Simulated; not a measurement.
# MnHg, PBE: a self-consistent calculation at fixed positions

Program: an electronic-structure code (development build), plane waves with its own PAW datasets. The cell matches entry 1537797 of the Crystallography Open Database, at 0.986 times its volume per atom.

## Input

Lengths are in Å, energies in eV and positions fractional. Keys for the starting density, mixing and convergence are left out.

```yaml
crystal:
  lattice:
    - [3.308841, 0.0, 0.0]
    - [0.0, 3.308841, 0.0]
    - [0.0, 0.0, 3.308841]
  atoms:
    - { symbol: Mn, position: [0.5, 0.5, 0.5] }
    - { symbol: Hg, position: [0.0, 0.0, 0.0] }
kpoints:
  mp_grid: { grid: [5, 5, 5], shift: [0.5, 0.5, 0.5] }
magnetization:
  spin_polarized: false
scf:
  occupations: { method: fermi_dirac }
  lower_state_search: "off"
hamiltonian:
  pseudopotentials: { kind: paw }
  xc: pbe
basis:
  ecutwfc: 420
```

## Result

- Free energy: -17710.2492 eV per cell, -8855.1246 eV per atom (its zero depends on the PAW datasets)
- Energy extrapolated to zero smearing: -17710.1606 eV per cell
- Valence electrons: 35
- k-points at the start of the run: 10
- Spin: not polarised

Electrons near each atom are the smooth valence density's integral over a sphere (radii in Å: Mn 1.40, Hg 1.40). The spheres may overlap, only waves up to 11 Å⁻¹ are summed, and the values aren't ionic charges.

| Atom | Electrons |
|---|---|
| Mn 1 | 14.11 |
| Hg 2 | 18.64 |

Long-wave Fourier components of the smooth valence density, as its integral over the cell times exp(-iG·r), in electrons:

| h k l | d, Å | Re | Im |
|---|---|---|---|
| 0 0 1 | 3.309 | 2.48 | 0.00 |
| 0 1 0 | 3.309 | 2.48 | 0.00 |
| 1 0 0 | 3.309 | 2.48 | 0.00 |
| 0 1 1 | 2.340 | 18.3 | 0.00 |
| 0 1 -1 | 2.340 | 18.3 | 0.00 |
| 1 0 1 | 2.340 | 18.3 | 0.00 |
| 1 0 -1 | 2.340 | 18.3 | 0.00 |
| 1 1 0 | 2.340 | 18.3 | 0.00 |
| 1 -1 0 | 2.340 | 18.3 | 0.00 |
| 0 0 2 | 1.654 | 11.5 | 0.00 |
| 0 2 0 | 1.654 | 11.5 | 0.00 |
| 2 0 0 | 1.654 | 11.5 | 0.00 |
| 0 1 2 | 1.480 | -1.01 | 0.00 |
| 0 1 -2 | 1.480 | -1.01 | 0.00 |

This state isn't known to be the ground state.
